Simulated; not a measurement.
# Nd3Bi, a composed functional: a self-consistent calculation at fixed positions

Program: an electronic-structure code (development build), plane waves with its own PAW datasets. The cell is a known structure type with other elements put in, at an estimated volume. It was generated, and needn't be a real material.

## Input

Lengths are in Å, energies in eV and positions fractional. Keys for the starting density, mixing and convergence are left out.

```yaml
crystal:
  lattice:
    - [4.955486, 0.0, 0.0]
    - [0.0, 4.955486, 0.0]
    - [0.0, 0.0, 4.955486]
  atoms:
    - { symbol: Nd, position: [0.0, 0.5, 0.5] }
    - { symbol: Nd, position: [0.5, 0.0, 0.5] }
    - { symbol: Nd, position: [0.5, 0.5, 0.0] }
    - { symbol: Bi, position: [0.0, 0.0, 0.0] }
kpoints:
  mp_grid: { grid: [4, 4, 4], shift: [0.0, 0.0, 0.0] }
magnetization:
  spin_polarized: false
scf:
  occupations: { method: tetrahedron }
  lower_state_search: "off"
hamiltonian:
  pseudopotentials: { kind: paw }
  xc: { exchange: { rpbe: 0.62, slater: 0.38 }, correlation: pbe }
basis:
  ecutwfc: 420
```

## Result

- Free energy: -33967.9410 eV per cell, -8491.9853 eV per atom (its zero depends on the PAW datasets)
- Valence electrons: 57
- k-points at the start of the run: 10
- Spin: not polarised

Electrons near each atom are the smooth valence density's integral over a sphere (radii in Å: Nd 1.40, Bi 1.40). The spheres may overlap, only waves up to 11 Å⁻¹ are summed, and the values aren't ionic charges.

| Atom | Electrons |
|---|---|
| Nd 1 | 11.60 |
| Nd 2 | 11.60 |
| Nd 3 | 11.60 |
| Bi 4 | 12.91 |

Long-wave Fourier components of the smooth valence density, as its integral over the cell times exp(-iG·r), in electrons:

| h k l | d, Å | Re | Im |
|---|---|---|---|
| 0 0 1 | 4.955 | 1.31 | 0.00 |
| 0 1 0 | 4.955 | 1.31 | 0.00 |
| 1 0 0 | 4.955 | 1.31 | 0.00 |
| 0 1 1 | 3.504 | 1.51 | 0.00 |
| 0 1 -1 | 3.504 | 1.51 | 0.00 |
| 1 0 1 | 3.504 | 1.51 | 0.00 |
| 1 0 -1 | 3.504 | 1.51 | 0.00 |
| 1 1 0 | 3.504 | 1.51 | 0.00 |
| 1 -1 0 | 3.504 | 1.51 | 0.00 |
| 1 1 1 | 2.861 | 25.8 | 0.00 |
| 1 1 -1 | 2.861 | 25.8 | 0.00 |
| 1 -1 1 | 2.861 | 25.8 | 0.00 |
| 1 -1 -1 | 2.861 | 25.8 | 0.00 |
| 0 0 2 | 2.478 | 21.0 | 0.00 |

This state isn't known to be the ground state.
